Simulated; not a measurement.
# NSm, a composed functional: a self-consistent calculation at fixed positions

Program: an electronic-structure code (development build), plane waves with its own PAW datasets. The cell is a known structure type with other elements put in, at an estimated volume. It was generated, and needn't be a real material.

## Input

Lengths are in Å, energies in eV and positions fractional. Keys for the starting density, mixing and convergence are left out.

```yaml
crystal:
  lattice:
    - [0.0, 2.521259, 2.521259]
    - [2.521259, 0.0, 2.521259]
    - [2.521259, 2.521259, 0.0]
  atoms:
    - { symbol: "N", position: [0.5, 0.5, 0.5] }
    - { symbol: Sm, position: [0.0, 0.0, 0.0] }
kpoints:
  mp_grid: { grid: [6, 6, 6], shift: [0.0, 0.0, 0.0] }
magnetization:
  spin_polarized: false
scf:
  occupations: { method: fermi_dirac }
  lower_state_search: standard
hamiltonian:
  pseudopotentials: { kind: paw }
  xc: { exchange: r2scan, correlation: pbe }
basis:
  ecutwfc: 500
```

## Result

- Free energy: -8640.1767 eV per cell, -4320.0883 eV per atom (its zero depends on the PAW datasets)
- Energy extrapolated to zero smearing: -8640.0885 eV per cell
- Valence electrons: 21
- k-points at the start of the run: 112 (the crystal's symmetry wasn't imposed)
- Spin: not polarised

Electrons near each atom are the smooth valence density's integral over a sphere (radii in Å: N 1.02, Sm 1.40). The spheres may overlap, only waves up to 11 Å⁻¹ are summed, and the values aren't ionic charges.

| Atom | Electrons |
|---|---|
| N 1 | 4.82 |
| Sm 2 | 13.72 |

Long-wave Fourier components of the smooth valence density, as its integral over the cell times exp(-iG·r), in electrons:

| h k l | d, Å | Re | Im |
|---|---|---|---|
| 0 0 1 | 2.911 | 4.95 | 0.00 |
| 0 1 0 | 2.911 | 4.93 | 0.00 |
| 1 0 0 | 2.911 | 4.95 | 0.00 |
| 1 1 1 | 2.911 | 4.95 | 0.00 |
| 0 1 1 | 2.521 | 10.1 | 0.00 |
| 1 0 1 | 2.521 | 10.1 | 0.00 |
| 1 1 0 | 2.521 | 10.1 | 0.00 |
| 1 2 1 | 1.783 | 5.54 | 0.00 |
| 2 1 1 | 1.783 | 5.54 | 0.00 |
| 0 1 -1 | 1.783 | 5.54 | 0.00 |
| 1 0 -1 | 1.783 | 5.54 | 0.00 |
| 1 1 2 | 1.783 | 5.54 | 0.00 |
| 1 -1 0 | 1.783 | 5.54 | 0.00 |
| 0 1 2 | 1.520 | 1.67 | 0.00 |

This state isn't known to be the ground state.
